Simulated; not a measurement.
# Ti3Pd, LDA: a self-consistent calculation at fixed positions

Program: an electronic-structure code (development build), plane waves with its own PAW datasets. The cell is a known structure type with other elements put in, at an estimated volume. It was generated, and needn't be a real material.

## Input

Lengths are in Å, energies in eV and positions fractional. Keys for the starting density, mixing and convergence are left out.

```yaml
crystal:
  lattice:
    - [4.09817806, 0.0, 0.0]
    - [0.0, 4.09817806, 0.0]
    - [0.0, 0.0, 4.09817806]
  atoms:
    - { symbol: Ti, position: [0.0, 0.5, 0.5], spin: 1, spin_axis: [-0.96357, -0.11993, 0.23906] }
    - { symbol: Ti, position: [0.5, 0.0, 0.5], spin: 1, spin_axis: [0.46445, -0.73583, -0.49279] }
    - { symbol: Ti, position: [0.5, 0.5, 0.0], spin: 1, spin_axis: [0.53917, 0.75403, 0.37515] }
    - { symbol: Pd, position: [0.0, 0.0, 0.0], spin: 1, spin_axis: [0.39321, -0.42439, -0.81565] }
kpoints:
  mp_grid: { grid: [5, 5, 5], shift: [0.5, 0.5, 0.5] }
magnetization:
  noncollinear: true
  spin_orbit: false
scf:
  occupations: { method: fermi_dirac }
hamiltonian:
  pseudopotentials: { kind: paw }
  xc: lda
basis:
  ecutwfc: 420
```

## Result

- Free energy: -14196.2558 eV per cell, -3549.0639 eV per atom (its zero depends on the PAW datasets)
- Energy extrapolated to zero smearing: -14196.1412 eV per cell
- Valence electrons: 54
- k-points at the start of the run: 27
- Spin: spinor wavefunctions, with every site's spin moment under 0.01 μB

Electrons near each atom are the smooth valence density's integral over a sphere (radii in Å: Ti 1.40, Pd 1.40). The spheres may overlap, only waves up to 11 Å⁻¹ are summed, and the values aren't ionic charges.

| Atom | Electrons |
|---|---|
| Ti 1 | 10.88 |
| Ti 2 | 10.88 |
| Ti 3 | 10.88 |
| Pd 4 | 17.37 |

Long-wave Fourier components of the smooth valence density, as its integral over the cell times exp(-iG·r), in electrons:

| h k l | d, Å | Re | Im |
|---|---|---|---|
| 0 0 1 | 4.098 | 5.14 | 0.00 |
| 0 1 0 | 4.098 | 5.14 | 0.00 |
| 1 0 0 | 4.098 | 5.14 | 0.00 |
| 0 1 1 | 2.898 | 4.28 | 0.00 |
| 0 1 -1 | 2.898 | 4.28 | 0.00 |
| 1 0 1 | 2.898 | 4.28 | 0.00 |
| 1 0 -1 | 2.898 | 4.28 | 0.00 |
| 1 1 0 | 2.898 | 4.28 | 0.00 |
| 1 -1 0 | 2.898 | 4.28 | 0.00 |
| 1 1 1 | 2.366 | 26.6 | 0.00 |
| 1 1 -1 | 2.366 | 26.6 | 0.00 |
| 1 -1 1 | 2.366 | 26.6 | 0.00 |
| 1 -1 -1 | 2.366 | 26.6 | 0.00 |
| 0 0 2 | 2.049 | 22.4 | 0.00 |

This state isn't known to be the ground state.
